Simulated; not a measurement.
# C2B4Li4, r2SCAN: a self-consistent calculation at fixed positions

Program: an electronic-structure code (development build), plane waves with its own PAW datasets. The cell is strained, with displaced atoms. It was generated, and needn't be a real material.

## Input

Lengths are in Å, energies in eV and positions fractional. Keys for the starting density, mixing and convergence are left out.

```yaml
crystal:
  lattice:
    - [4.205482, 0.094944, 0.062943]
    - [0.094944, 4.256731, -0.101217]
    - [0.108058, -0.173765, 7.135841]
  atoms:
    - { symbol: C, position: [0.997646, 0.505141, 0.213719] }
    - { symbol: C, position: [0.498144, 0.002167, 0.783016] }
    - { symbol: B, position: [0.240574, 0.497952, 0.046845] }
    - { symbol: B, position: [0.496412, 0.752791, 0.949165] }
    - { symbol: B, position: [0.752192, 0.503585, 0.054516] }
    - { symbol: B, position: [0.499694, 0.243453, 0.951437] }
    - { symbol: Li, position: [0.997497, 0.008615, 0.507315] }
    - { symbol: Li, position: [0.508487, 0.499022, 0.501157] }
    - { symbol: Li, position: [0.500439, 0.996394, 0.209584] }
    - { symbol: Li, position: [0.999614, 0.487665, 0.782037] }
kpoints:
  mp_grid: { grid: [4, 4, 3], shift: [0.0, 0.0, 0.5] }
magnetization:
  spin_polarized: false
scf:
  occupations: { method: fermi_dirac }
  lower_state_search: "off"
hamiltonian:
  pseudopotentials: { kind: paw }
  xc: r2scan
basis:
  ecutwfc: 500
```

## Result

- Free energy: -1945.3777 eV per cell, -194.5378 eV per atom (its zero depends on the PAW datasets)
- Energy extrapolated to zero smearing: -1945.3468 eV per cell
- Valence electrons: 32
- k-points at the start of the run: 26
- Spin: not polarised

Electrons near each atom are the smooth valence density's integral over a sphere (radii in Å: C 1.06, B 1.15, Li 1.40). The spheres may overlap, only waves up to 11 Å⁻¹ are summed, and the values aren't ionic charges.

| Atom | Electrons |
|---|---|
| C 1 | 3.84 |
| C 2 | 3.77 |
| B 3 | 3.54 |
| B 4 | 3.32 |
| B 5 | 3.43 |
| B 6 | 3.53 |
| Li 7 | 2.41 |
| Li 8 | 2.35 |
| Li 9 | 2.83 |
| Li 10 | 2.78 |

Long-wave Fourier components of the smooth valence density, as its integral over the cell times exp(-iG·r), in electrons:

| h k l | d, Å | Re | Im |
|---|---|---|---|
| 0 0 1 | 7.127 | 7.65 | 0.16 |
| 0 1 0 | 4.250 | -3.91 | -0.15 |
| 1 0 0 | 4.201 | -3.83 | 0.13 |
| 0 1 -1 | 3.732 | -3.67 | -2.84 |
| 1 0 1 | 3.670 | -3.20 | -2.94 |
| 0 1 1 | 3.574 | -2.88 | 2.95 |
| 1 0 -1 | 3.570 | -3.45 | 2.43 |
| 0 0 2 | 3.563 | 0.92 | -0.55 |
| 1 1 0 | 3.059 | -5.12 | -0.27 |
| 1 -1 0 | 2.921 | -4.71 | 0.03 |
| 1 1 -1 | 2.823 | -5.38 | 0.07 |
| 0 1 -2 | 2.799 | -2.02 | -1.35 |
| 1 1 1 | 2.798 | -5.16 | 0.28 |
| 1 0 2 | 2.761 | -1.83 | -1.47 |

This state isn't known to be the ground state.
